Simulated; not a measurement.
# Mg2Na2Sb, PBE: a self-consistent calculation at fixed positions

Program: an electronic-structure code (development build), plane waves with its own PAW datasets. The cell is a crystal's, with a point defect. It was generated, and needn't be a real material.

## Input

Lengths are in Å, energies in eV and positions fractional. Keys for the starting density, mixing and convergence are left out.

```yaml
crystal:
  lattice:
    - [4.582, -0.017064, -0.012405]
    - [-0.017064, 4.562102, 0.017686]
    - [-0.020368, 0.02904, 7.604892]
  atoms:
    - { symbol: Mg, position: [0.983318, 0.987909, 0.982784] }
    - { symbol: Mg, position: [0.482058, 0.492105, 0.009401] }
    - { symbol: Na, position: [0.44867, 0.998939, 0.64264] }
    - { symbol: Na, position: [0.999009, 0.515762, 0.350648] }
    - { symbol: Sb, position: [0.03152, 0.507491, 0.778079] }
kpoints:
  mp_grid: { grid: [4, 4, 3], shift: [0.5, 0.5, 0.5] }
magnetization:
  spin_polarized: false
scf:
  occupations: { method: cold, width: 0.1277 }
  lower_state_search: "off"
hamiltonian:
  pseudopotentials: { kind: paw }
  xc: pbe
basis:
  ecutwfc: 420
```

## Result

- Free energy: -13305.3273 eV per cell, -2661.0655 eV per atom (its zero depends on the PAW datasets)
- Energy extrapolated to zero smearing: -13305.3280 eV per cell
- Valence electrons: 53
- k-points at the start of the run: 24
- Spin: not polarised

Electrons near each atom are the smooth valence density's integral over a sphere (radii in Å: Mg 1.40, Na 1.40, Sb 1.40). The spheres may overlap, only waves up to 11 Å⁻¹ are summed, and the values aren't ionic charges.

| Atom | Electrons |
|---|---|
| Mg 1 | 8.89 |
| Mg 2 | 8.86 |
| Na 3 | 8.22 |
| Na 4 | 8.22 |
| Sb 5 | 13.23 |

Long-wave Fourier components of the smooth valence density, as its integral over the cell times exp(-iG·r), in electrons:

| h k l | d, Å | Re | Im |
|---|---|---|---|
| 0 0 1 | 7.605 | 10.7 | 13.7 |
| 1 0 0 | 4.582 | 11.9 | -4.75 |
| 0 1 0 | 4.562 | -11.7 | 1.58 |
| 1 0 -1 | 3.934 | -2.05 | 0.45 |
| 0 1 1 | 3.925 | -2.18 | 2.01 |
| 1 0 1 | 3.915 | 5.59 | 1.50 |
| 0 1 -1 | 3.899 | -2.07 | -2.34 |
| 0 0 2 | 3.802 | 1.45 | 4.19 |
| 1 -1 0 | 3.245 | -8.15 | -0.73 |
| 1 1 0 | 3.221 | -8.12 | 3.22 |
| 1 -1 -1 | 2.994 | 20.5 | 10.4 |
| 1 -1 1 | 2.975 | 20.0 | -5.18 |
| 1 1 1 | 2.968 | 20.0 | -3.80 |
| 1 1 -1 | 2.964 | 20.0 | 11.3 |

This state isn't known to be the ground state.
